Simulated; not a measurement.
# O6Bi2Ag2, PBE: a self-consistent calculation at fixed positions

Program: an electronic-structure code (development build), plane waves with its own PAW datasets. The cell is strained, with displaced atoms. It was generated, and needn't be a real material.

## Input

Lengths are in Å, energies in eV and positions fractional. Keys for the starting density, mixing and convergence are left out.

```yaml
crystal:
  lattice:
    - [5.610268, -0.050949, 0.038898]
    - [-2.849258, 4.945255, -0.019188]
    - [0.066463, -3.279563, 5.409614]
  atoms:
    - { symbol: O, position: [0.511258, 0.452948, 0.791024] }
    - { symbol: O, position: [0.269845, 0.843008, 0.793367] }
    - { symbol: O, position: [0.904243, 0.186112, 0.742378] }
    - { symbol: O, position: [0.49156, 0.563117, 0.228742] }
    - { symbol: O, position: [0.639336, 0.150521, 0.190223] }
    - { symbol: O, position: [0.053222, 0.754745, 0.24872] }
    - { symbol: Bi, position: [0.375389, 0.683247, 0.009949] }
    - { symbol: Bi, position: [0.690656, 0.353504, 0.970543] }
    - { symbol: Ag, position: [0.163981, 0.261809, 0.386114] }
    - { symbol: Ag, position: [0.839606, 0.696135, 0.613795] }
kpoints:
  mp_grid: { grid: [4, 4, 4], shift: [0.5, 0.0, 0.5] }
magnetization:
  spin_polarized: false
scf:
  occupations: { method: fermi_dirac }
  lower_state_search: "off"
hamiltonian:
  pseudopotentials: { kind: paw }
  xc: pbe
basis:
  ecutwfc: 420
```

## Result

- Free energy: -43366.9756 eV per cell, -4336.6976 eV per atom (its zero depends on the PAW datasets)
- Energy extrapolated to zero smearing: -43366.9461 eV per cell
- Valence electrons: 104
- k-points at the start of the run: 32
- Spin: not polarised

Electrons near each atom are the smooth valence density's integral over a sphere (radii in Å: O 0.95, Bi 1.40, Ag 1.40). The spheres may overlap, only waves up to 11 Å⁻¹ are summed, and the values aren't ionic charges.

| Atom | Electrons |
|---|---|
| O 1 | 5.86 |
| O 2 | 5.55 |
| O 3 | 5.55 |
| O 4 | 5.64 |
| O 5 | 5.70 |
| O 6 | 5.57 |
| Bi 7 | 13.37 |
| Bi 8 | 13.25 |
| Ag 9 | 17.80 |
| Ag 10 | 17.88 |

Long-wave Fourier components of the smooth valence density, as its integral over the cell times exp(-iG·r), in electrons:

| h k l | d, Å | Re | Im |
|---|---|---|---|
| 0 0 1 | 5.409 | 3.69 | 1.40 |
| 0 1 -1 | 4.707 | 6.21 | 3.56 |
| 1 -1 0 | 4.685 | 10.0 | -4.59 |
| 1 0 0 | 4.649 | -0.43 | 2.36 |
| 1 -1 1 | 4.224 | -15.0 | 0.25 |
| 0 1 0 | 4.207 | -18.2 | 1.39 |
| 1 0 -1 | 4.132 | -10.7 | 0.24 |
| 0 1 -2 | 3.129 | -31.3 | -0.47 |
| 1 0 1 | 3.127 | -35.3 | 3.46 |
| 1 -1 -1 | 3.110 | -31.8 | 3.11 |
| 1 -2 1 | 2.854 | 23.8 | -7.97 |
| 1 1 -1 | 2.809 | 28.0 | -6.00 |
| 2 -1 0 | 2.805 | 25.0 | -7.55 |
| 1 -1 2 | 2.723 | -12.9 | 5.08 |

This state isn't known to be the ground state.
